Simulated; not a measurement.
# Zn4Te4Se4Ga, r2SCAN: a self-consistent calculation at fixed positions

Program: an electronic-structure code (development build), plane waves with its own PAW datasets. The cell is a known structure type with other elements put in, then strained and with its atoms displaced. It was generated, and needn't be a real material.

## Input

Lengths are in Å, energies in eV and positions fractional. Keys for the starting density, mixing and convergence are left out.

```yaml
crystal:
  lattice:
    - [0.014706, 5.389883, 5.391172]
    - [5.424809, -0.011421, 5.417299]
    - [5.385799, 5.377, 0.027588]
  atoms:
    - { symbol: Zn, position: [0.599089, 0.601301, 0.600784] }
    - { symbol: Zn, position: [0.221673, 0.584906, 0.596625] }
    - { symbol: Zn, position: [0.594851, 0.602207, 0.210542] }
    - { symbol: Zn, position: [0.593767, 0.214147, 0.600161] }
    - { symbol: Te, position: [0.8504, 0.865653, 0.872703] }
    - { symbol: Te, position: [0.412538, 0.865355, 0.866694] }
    - { symbol: Te, position: [0.866067, 0.867506, 0.39867] }
    - { symbol: Te, position: [0.867381, 0.395625, 0.87404] }
    - { symbol: Se, position: [0.360646, 0.366216, 0.381369] }
    - { symbol: Se, position: [0.90507, 0.36046, 0.365426] }
    - { symbol: Se, position: [0.363857, 0.37027, 0.889851] }
    - { symbol: Se, position: [0.369556, 0.900355, 0.36857] }
    - { symbol: Ga, position: [0.994341, 0.008464, 0.009303] }
kpoints:
  mp_grid: { grid: [3, 3, 3], shift: [0.5, 0.5, 0.5] }
magnetization:
  spin_polarized: false
scf:
  occupations: { method: fermi_dirac }
  lower_state_search: "off"
hamiltonian:
  pseudopotentials: { kind: paw }
  xc: r2scan
basis:
  ecutwfc: 500
```

## Result

- Free energy: -66985.8966 eV per cell, -5152.7613 eV per atom (its zero depends on the PAW datasets)
- Energy extrapolated to zero smearing: -66985.7356 eV per cell
- Valence electrons: 189
- k-points at the start of the run: 14
- Spin: not polarised

Electrons near each atom are the smooth valence density's integral over a sphere (radii in Å: Zn 1.40, Te 1.40, Se 1.40, Ga 1.40). The spheres may overlap, only waves up to 11 Å⁻¹ are summed, and the values aren't ionic charges.

| Atom | Electrons |
|---|---|
| Zn 1 | 11.23 |
| Zn 2 | 11.33 |
| Zn 3 | 11.25 |
| Zn 4 | 11.33 |
| Te 5 | 14.05 |
| Te 6 | 14.06 |
| Te 7 | 14.10 |
| Te 8 | 14.11 |
| Se 9 | 14.99 |
| Se 10 | 14.92 |
| Se 11 | 15.02 |
| Se 12 | 14.96 |
| Ga 13 | 12.35 |

Long-wave Fourier components of the smooth valence density, as its integral over the cell times exp(-iG·r), in electrons:

| h k l | d, Å | Re | Im |
|---|---|---|---|
| 0 1 0 | 6.256 | -13.0 | 5.71 |
| 1 1 1 | 6.239 | -15.0 | -10.1 |
| 1 0 0 | 6.216 | -14.9 | 8.10 |
| 0 0 1 | 6.196 | -13.5 | 7.45 |
| 0 1 1 | 5.398 | 16.6 | -1.48 |
| 1 1 0 | 5.390 | 11.3 | -0.59 |
| 1 0 1 | 5.389 | 15.7 | -0.54 |
| 1 2 1 | 3.833 | 15.4 | 0.52 |
| 1 -1 0 | 3.822 | 17.2 | 6.60 |
| 2 1 1 | 3.812 | 16.6 | 0.73 |
| 0 1 -1 | 3.811 | 14.9 | 3.41 |
| 1 1 2 | 3.805 | 14.7 | -3.01 |
| 1 0 -1 | 3.795 | 16.1 | 7.33 |
| 0 2 1 | 3.267 | 15.8 | 7.38 |

This state isn't known to be the ground state.
